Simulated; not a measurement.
# Br8PdMn2Rb2, revPBE: a self-consistent calculation at fixed positions

Program: an electronic-structure code (development build), plane waves with its own PAW datasets. The cell is a known structure type with other elements put in, then strained and with its atoms displaced. It was generated, and needn't be a real material.

## Input

Lengths are in Å, energies in eV and positions fractional. Keys for the starting density, mixing and convergence are left out.

```yaml
crystal:
  lattice:
    - [5.690828, 3.299411, 0.097497]
    - [5.910738, -3.66666, 0.046486]
    - [3.229955, -0.175365, -9.434284]
  atoms:
    - { symbol: Br, position: [0.917259, 0.907795, 0.680898] }
    - { symbol: Br, position: [0.05393, 0.166718, 0.296189] }
    - { symbol: Pd, position: [0.003561, 0.004034, 0.980375] }
    - { symbol: Br, position: [0.365205, 0.314796, 0.503761] }
    - { symbol: Br, position: [0.654967, 0.652278, 0.538055] }
    - { symbol: Br, position: [0.895934, 0.374346, 0.862692] }
    - { symbol: Br, position: [0.598338, 0.091282, 0.136057] }
    - { symbol: Br, position: [0.12361, 0.627821, 0.146157] }
    - { symbol: Br, position: [0.362749, 0.898679, 0.881648] }
    - { symbol: Mn, position: [0.135899, 0.102743, 0.602201] }
    - { symbol: Mn, position: [0.8578, 0.834827, 0.418779] }
    - { symbol: Rb, position: [0.431668, 0.410482, 0.853406] }
    - { symbol: Rb, position: [0.593282, 0.609991, 0.133149] }
kpoints:
  mp_grid: { grid: [3, 3, 2], shift: [0.5, 0.0, 0.5] }
magnetization:
  spin_polarized: false
scf:
  occupations: { method: fermi_dirac }
  lower_state_search: "off"
hamiltonian:
  pseudopotentials: { kind: paw }
  xc: revpbe
basis:
  ecutwfc: 420
```

## Result

- Free energy: -43631.0474 eV per cell, -3356.2344 eV per atom (its zero depends on the PAW datasets)
- Energy extrapolated to zero smearing: -43630.6320 eV per cell
- Valence electrons: 122
- k-points at the start of the run: 9
- Spin: not polarised

Electrons near each atom are the smooth valence density's integral over a sphere (radii in Å: Br 1.40, Pd 1.40, Mn 1.40, Rb 1.40). The spheres may overlap, only waves up to 11 Å⁻¹ are summed, and the values aren't ionic charges.

| Atom | Electrons |
|---|---|
| Br 1 | 6.13 |
| Br 2 | 5.99 |
| Pd 3 | 17.55 |
| Br 4 | 6.06 |
| Br 5 | 6.19 |
| Br 6 | 6.21 |
| Br 7 | 6.08 |
| Br 8 | 6.10 |
| Br 9 | 6.40 |
| Mn 10 | 14.07 |
| Mn 11 | 14.02 |
| Rb 12 | 7.51 |
| Rb 13 | 7.51 |

Long-wave Fourier components of the smooth valence density, as its integral over the cell times exp(-iG·r), in electrons:

| h k l | d, Å | Re | Im |
|---|---|---|---|
| 0 0 1 | 9.473 | 3.23 | 4.65 |
| 0 1 0 | 6.032 | 25.4 | 1.61 |
| 1 0 0 | 5.739 | 24.1 | 0.72 |
| 0 1 1 | 5.574 | 8.07 | 2.44 |
| 1 1 1 | 5.572 | 35.2 | 4.46 |
| 1 1 0 | 5.505 | 13.8 | -3.39 |
| 1 0 1 | 5.269 | 7.07 | -0.46 |
| 0 0 2 | 4.736 | 21.9 | -1.41 |
| 0 1 -1 | 4.710 | -11.3 | -6.42 |
| 1 0 -1 | 4.613 | -13.4 | -4.32 |
| 1 1 2 | 4.315 | -4.43 | 2.08 |
| 1 1 -1 | 4.223 | 10.0 | -9.65 |
| 0 1 2 | 4.111 | 11.6 | 2.98 |
| 1 0 2 | 3.954 | 2.55 | 5.53 |

This state isn't known to be the ground state.
